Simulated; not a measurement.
# Cl2Ag5S4P, PBE: a self-consistent calculation at fixed positions

Program: an electronic-structure code (development build), plane waves with its own PAW datasets. The cell is strained, with displaced atoms. It was generated, and needn't be a real material.

## Input

Lengths are in Å, energies in eV and positions fractional. Keys for the starting density, mixing and convergence are left out.

```yaml
crystal:
  lattice:
    - [-7.370716, 0.037659, 0.062052]
    - [-0.052412, -0.023333, 6.2544]
    - [-0.054525, 5.607625, 3.106427]
  atoms:
    - { symbol: Cl, position: [0.492767, 0.290653, 0.646809] }
    - { symbol: Cl, position: [0.516201, 0.927374, 0.345891] }
    - { symbol: Ag, position: [0.791525, 0.663586, 0.376003] }
    - { symbol: Ag, position: [0.207784, 0.050653, 0.635055] }
    - { symbol: Ag, position: [0.244988, 0.659749, 0.402178] }
    - { symbol: Ag, position: [0.770877, 0.050117, 0.621502] }
    - { symbol: S, position: [0.002721, 0.102828, 0.302186] }
    - { symbol: S, position: [0.991317, 0.387309, 0.716381] }
    - { symbol: Ag, position: [0.501708, 0.457939, 0.003734] }
    - { symbol: S, position: [0.754347, 0.650278, 0.999571] }
    - { symbol: S, position: [0.227109, 0.643004, 0.029884] }
    - { symbol: P, position: [0.03184, 0.486705, 0.010566] }
kpoints:
  mp_grid: { grid: [3, 4, 3], shift: [0.0, 0.0, 0.5] }
magnetization:
  spin_polarized: false
scf:
  occupations: { method: fermi_dirac }
  lower_state_search: "off"
hamiltonian:
  pseudopotentials: { kind: paw }
  xc: pbe
basis:
  ecutwfc: 420
```

## Result

- Free energy: -44477.1246 eV per cell, -3706.4270 eV per atom (its zero depends on the PAW datasets)
- Energy extrapolated to zero smearing: -44477.1243 eV per cell
- Valence electrons: 138
- k-points at the start of the run: 19
- Spin: not polarised

Electrons near each atom are the smooth valence density's integral over a sphere (radii in Å: Cl 1.28, Ag 1.40, S 1.32, P 1.39). The spheres may overlap, only waves up to 11 Å⁻¹ are summed, and the values aren't ionic charges.

| Atom | Electrons |
|---|---|
| Cl 1 | 6.21 |
| Cl 2 | 6.21 |
| Ag 3 | 18.02 |
| Ag 4 | 17.96 |
| Ag 5 | 18.00 |
| Ag 6 | 17.99 |
| S 7 | 5.31 |
| S 8 | 5.27 |
| Ag 9 | 18.13 |
| S 10 | 5.52 |
| S 11 | 5.91 |
| P 12 | 5.38 |

Long-wave Fourier components of the smooth valence density, as its integral over the cell times exp(-iG·r), in electrons:

| h k l | d, Å | Re | Im |
|---|---|---|---|
| 1 0 0 | 7.370 | -2.66 | -0.06 |
| 0 0 1 | 5.619 | -28.3 | 1.19 |
| 0 1 0 | 5.482 | -7.14 | 11.7 |
| 0 1 1 | 5.447 | -3.08 | 14.3 |
| 1 0 1 | 4.491 | -13.8 | 2.05 |
| 1 0 -1 | 4.446 | -17.2 | -1.29 |
| 1 1 1 | 4.422 | 8.45 | 5.55 |
| 1 1 0 | 4.419 | 11.7 | 5.67 |
| 1 -1 0 | 4.378 | 12.2 | -2.06 |
| 1 -1 -1 | 4.340 | 10.5 | -8.24 |
| 2 0 0 | 3.685 | -27.5 | 0.37 |
| 0 1 -1 | 3.224 | -51.7 | -28.1 |
| 0 1 2 | 3.203 | -56.3 | -22.1 |
| 0 2 1 | 3.127 | -2.16 | 45.0 |

This state isn't known to be the ground state.
